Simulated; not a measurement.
# Te4Sc4, r2SCANh: a self-consistent calculation at fixed positions

Program: an electronic-structure code (development build), plane waves with its own PAW datasets. The cell is strained, with displaced atoms. It was generated, and needn't be a real material.

## Input

Lengths are in Å, energies in eV and positions fractional. Keys for the starting density, mixing and convergence are left out.

```yaml
crystal:
  lattice:
    - [4.007057, 0.126268, -0.086188]
    - [-1.894177, 3.565238, 0.107769]
    - [-0.28615, 0.247945, 13.658302]
  atoms:
    - { symbol: Te, position: [0.310465, 0.638765, 0.245022] }
    - { symbol: Te, position: [0.550884, 0.269543, 0.747017] }
    - { symbol: Te, position: [0.982346, 0.075785, 0.016854] }
    - { symbol: Te, position: [0.050044, 0.050417, 0.505397] }
    - { symbol: Sc, position: [0.28895, 0.633975, 0.625909] }
    - { symbol: Sc, position: [0.636384, 0.329447, 0.110966] }
    - { symbol: Sc, position: [0.368721, 0.72714, 0.86525] }
    - { symbol: Sc, position: [0.711126, 0.344985, 0.370933] }
kpoints:
  mp_grid: { grid: [3, 3, 1], shift: [0, 0, 0] }
magnetization:
  spin_polarized: false
scf:
  occupations: { method: fermi_dirac }
hamiltonian:
  pseudopotentials: { kind: paw }
  xc: r2scanh
basis:
  ecutwfc: 500
```

## Result

The hybrid ran on the mesh above. Its free energy and density were then corrected to a 5×5×2 mesh, by adding the change that an r2SCAN run showed between the two meshes.

- Free energy: -36548.4965 eV per cell, -4568.5621 eV per atom (its zero depends on the PAW datasets)
- Valence electrons: 108
- k-points at the start of the run: 5
- Spin: not polarised

Electrons near each atom are the smooth valence density's integral over a sphere (radii in Å: Te 1.40, Sc 1.40). The spheres may overlap, only waves up to 11 Å⁻¹ are summed, and the values aren't ionic charges.

| Atom | Electrons |
|---|---|
| Te 1 | 14.32 |
| Te 2 | 14.44 |
| Te 3 | 14.44 |
| Te 4 | 14.37 |
| Sc 5 | 9.64 |
| Sc 6 | 9.73 |
| Sc 7 | 9.58 |
| Sc 8 | 9.48 |

Long-wave Fourier components of the smooth valence density, as the integral over the cell of the density times exp(-iG·r), in electrons:

| h k l | d, Å | Re | Im |
|---|---|---|---|
| 0 0 1 | 13.642 | 0.52 | -0.12 |
| 0 0 2 | 6.821 | -0.46 | -5.33 |
| 0 0 3 | 4.547 | 0.25 | -4.84 |
| 0 1 0 | 3.621 | -1.68 | -10.7 |
| 1 0 0 | 3.597 | -6.38 | -8.75 |
| 0 1 1 | 3.533 | 2.96 | 4.93 |
| 1 0 -1 | 3.496 | -8.21 | 12.6 |
| 0 1 -1 | 3.467 | 0.90 | -6.76 |
| 1 0 1 | 3.461 | 0.30 | -2.63 |
| 1 -1 0 | 3.411 | -3.18 | 4.28 |
| 0 0 4 | 3.410 | 13.8 | -8.39 |
| 1 -1 -1 | 3.353 | -4.68 | 3.05 |
| 1 -1 1 | 3.267 | 3.15 | 5.28 |
| 0 1 2 | 3.250 | 22.9 | -6.17 |

This state isn't known to be the ground state.
